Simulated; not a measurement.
# ZnAgF3, r2SCAN: a self-consistent calculation at fixed positions

Program: an electronic-structure code (development build), plane waves with its own PAW datasets. The cell is strained, with displaced atoms. It was generated, and needn't be a real material.

## Input

Lengths are in Å, energies in eV and positions fractional. Keys for the starting density, mixing and convergence are left out.

```yaml
crystal:
  lattice:
    - [3.876497, 0.034386, 0.067387]
    - [0.034386, 3.910468, -0.100759]
    - [0.067387, -0.100759, 3.909675]
  atoms:
    - { symbol: Zn, position: [0.534814, 0.500223, 0.504993] }
    - { symbol: Ag, position: [0.016803, 0.001519, 0.99424] }
    - { symbol: F, position: [0.515913, 0.490879, 0.009901] }
    - { symbol: F, position: [0.003418, 0.50064, 0.503977] }
    - { symbol: F, position: [0.499168, 0.990044, 0.505854] }
kpoints:
  mp_grid: { grid: [5, 5, 5], shift: [0.0, 0.5, 0.5] }
magnetization:
  spin_polarized: false
scf:
  occupations: { method: fermi_dirac }
  lower_state_search: "off"
hamiltonian:
  pseudopotentials: { kind: paw }
  xc: r2scan
basis:
  ecutwfc: 500
```

## Result

- Free energy: -13359.9219 eV per cell, -2671.9844 eV per atom (its zero depends on the PAW datasets)
- Energy extrapolated to zero smearing: -13359.9219 eV per cell
- Valence electrons: 52
- k-points at the start of the run: 63
- Spin: not polarised

Electrons near each atom are the smooth valence density's integral over a sphere (radii in Å: Zn 1.40, Ag 1.40, F 0.96). The spheres may overlap, only waves up to 11 Å⁻¹ are summed, and the values aren't ionic charges.

| Atom | Electrons |
|---|---|
| Zn 1 | 12.26 |
| Ag 2 | 17.71 |
| F 3 | 6.77 |
| F 4 | 6.79 |
| F 5 | 6.77 |

Long-wave Fourier components of the smooth valence density, as its integral over the cell times exp(-iG·r), in electrons:

| h k l | d, Å | Re | Im |
|---|---|---|---|
| 0 1 0 | 3.906 | -0.82 | -0.07 |
| 0 0 1 | 3.904 | -0.83 | 0.82 |
| 1 0 0 | 3.874 | -0.66 | 0.94 |
| 0 1 -1 | 2.836 | 15.1 | -1.37 |
| 1 0 1 | 2.800 | 14.7 | -1.91 |
| 1 1 0 | 2.777 | 14.5 | -3.60 |
| 1 -1 0 | 2.725 | 14.3 | -3.29 |
| 1 0 -1 | 2.703 | 14.3 | -2.75 |
| 0 1 1 | 2.692 | 14.5 | -0.21 |
| 1 -1 1 | 2.301 | 16.7 | -0.45 |
| 1 1 -1 | 2.276 | 16.5 | 0.41 |
| 1 1 1 | 2.251 | 16.4 | 0.44 |
| 1 -1 -1 | 2.173 | 15.6 | -0.43 |
| 0 2 0 | 1.953 | 26.3 | 0.73 |

This state isn't known to be the ground state.
